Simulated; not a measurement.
# I2Na2O5F4, r2SCAN: a self-consistent calculation at fixed positions

Program: an electronic-structure code (development build), plane waves with its own PAW datasets. The cell is a crystal's, with a point defect. It was generated, and needn't be a real material.

## Input

Lengths are in Å, energies in eV and positions fractional. Keys for the starting density, mixing and convergence are left out.

```yaml
crystal:
  lattice:
    - [3.573866, 3.694719, 0.028244]
    - [3.551083, -3.673016, 0.030326]
    - [-0.062134, 0.002104, -7.50857]
  atoms:
    - { symbol: I, position: [0.519077, 0.456806, 0.756822] }
    - { symbol: I, position: [0.454321, 0.531101, 0.253783] }
    - { symbol: Na, position: [0.006872, 0.990067, 0.006018] }
    - { symbol: Na, position: [0.98237, 0.009913, 0.499126] }
    - { symbol: O, position: [0.66701, 0.297218, 0.93211] }
    - { symbol: O, position: [0.307319, 0.675468, 0.435938] }
    - { symbol: O, position: [0.313857, 0.697177, 0.058292] }
    - { symbol: O, position: [0.688937, 0.289142, 0.557787] }
    - { symbol: F, position: [0.249577, 0.180943, 0.739769] }
    - { symbol: F, position: [0.762337, 0.839349, 0.236152] }
    - { symbol: F, position: [0.173772, 0.258668, 0.243503] }
    - { symbol: F, position: [0.837787, 0.765467, 0.758181] }
    - { symbol: O, position: [0.918292, 0.49685, 0.193198] }
kpoints:
  mp_grid: { grid: [4, 4, 3], shift: [0.0, 0.5, 0.0] }
magnetization:
  spin_polarized: false
scf:
  occupations: { method: fermi_dirac }
  lower_state_search: "off"
hamiltonian:
  pseudopotentials: { kind: paw }
  xc: r2scan
total_charge: 1
basis:
  ecutwfc: 500
```

## Result

- Free energy: -24106.0273 eV per cell, -1854.3098 eV per atom (its zero depends on the PAW datasets)
- Energy extrapolated to zero smearing: -24105.9113 eV per cell
- Valence electrons: 109
- k-points at the start of the run: 24
- Spin: not polarised

Electrons near each atom are the smooth valence density's integral over a sphere (radii in Å: I 1.40, Na 1.40, O 0.95, F 0.96). The spheres may overlap, only waves up to 11 Å⁻¹ are summed, and the values aren't ionic charges.

| Atom | Electrons |
|---|---|
| I 1 | 15.59 |
| I 2 | 15.74 |
| Na 3 | 8.32 |
| Na 4 | 8.31 |
| O 5 | 5.75 |
| O 6 | 5.76 |
| O 7 | 5.63 |
| O 8 | 5.56 |
| F 9 | 6.73 |
| F 10 | 6.62 |
| F 11 | 6.69 |
| F 12 | 6.66 |
| O 13 | 5.20 |

Long-wave Fourier components of the smooth valence density, as its integral over the cell times exp(-iG·r), in electrons:

| h k l | d, Å | Re | Im |
|---|---|---|---|
| 0 0 1 | 7.508 | 2.96 | -5.36 |
| 1 0 0 | 5.137 | -7.82 | 0.54 |
| 0 1 0 | 5.106 | -16.4 | -1.82 |
| 1 0 -1 | 4.263 | 9.22 | 5.62 |
| 0 1 -1 | 4.246 | -13.0 | -3.27 |
| 1 0 1 | 4.217 | -7.41 | -4.66 |
| 0 1 1 | 4.198 | 10.0 | 7.46 |
| 0 0 2 | 3.754 | -21.4 | -3.00 |
| 1 -1 0 | 3.684 | 36.9 | 0.15 |
| 1 1 0 | 3.562 | 31.4 | 4.97 |
| 1 -1 1 | 3.308 | 21.7 | 0.77 |
| 1 -1 -1 | 3.306 | -22.2 | -7.60 |
| 1 1 -1 | 3.239 | 1.58 | -3.87 |
| 1 1 1 | 3.198 | -5.00 | 2.24 |

This state isn't known to be the ground state.
